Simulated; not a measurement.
# Ni, a composed functional: a self-consistent calculation at fixed positions

Program: an electronic-structure code (development build), plane waves with its own PAW datasets. The cell is a known structure type with other elements put in, then strained and with its atoms displaced. It was generated, and needn't be a real material.

## Input

Lengths are in Å, energies in eV and positions fractional. Keys for the starting density, mixing and convergence are left out.

```yaml
crystal:
  lattice:
    - [0.016226, 1.756186, 1.78321]
    - [1.876733, -0.03637, 1.835806]
    - [1.818072, 1.750121, 0.02229]
  atoms:
    - { symbol: Ni, position: [0.975768, 0.008798, 0.998923] }
kpoints:
  mp_grid: { grid: [9, 8, 9], shift: [0.0, 0.0, 0.0] }
magnetization:
  spin_polarized: false
scf:
  occupations: { method: tetrahedron }
  lower_state_search: "off"
hamiltonian:
  pseudopotentials: { kind: paw }
  xc: { exchange: r2scan, correlation: pbe }
basis:
  ecutwfc: 500
```

## Result

- Free energy: -5844.4408 eV per cell, -5844.4408 eV per atom (its zero depends on the PAW datasets)
- Valence electrons: 18
- k-points at the start of the run: 325
- Spin: not polarised

Electrons near each atom are the smooth valence density's integral over a sphere (radii in Å: Ni 1.38). The spheres may overlap, only waves up to 11 Å⁻¹ are summed, and the values aren't ionic charges.

| Atom | Electrons |
|---|---|
| Ni 1 | 17.77 |

Long-wave Fourier components of the smooth valence density, as its integral over the cell times exp(-iG·r), in electrons:

| h k l | d, Å | Re | Im |
|---|---|---|---|
| 0 1 0 | 2.137 | 11.0 | -0.61 |
| 1 1 1 | 2.080 | 10.7 | 1.12 |
| 1 0 0 | 2.057 | 10.6 | 1.62 |
| 0 0 1 | 2.048 | 10.7 | 0.07 |
| 0 1 1 | 1.838 | 9.72 | -0.47 |
| 1 1 0 | 1.797 | 9.49 | 0.92 |
| 1 0 1 | 1.771 | 9.29 | 1.49 |
| 1 2 1 | 1.312 | 6.53 | 0.32 |
| 1 -1 0 | 1.290 | 6.24 | 1.31 |
| 0 1 -1 | 1.272 | 6.21 | -0.39 |
| 1 1 2 | 1.261 | 6.11 | 0.68 |
| 1 0 -1 | 1.259 | 6.07 | 0.89 |
| 2 1 1 | 1.251 | 5.87 | 1.54 |
| 0 2 1 | 1.124 | 4.96 | -0.52 |

This state isn't known to be the ground state.
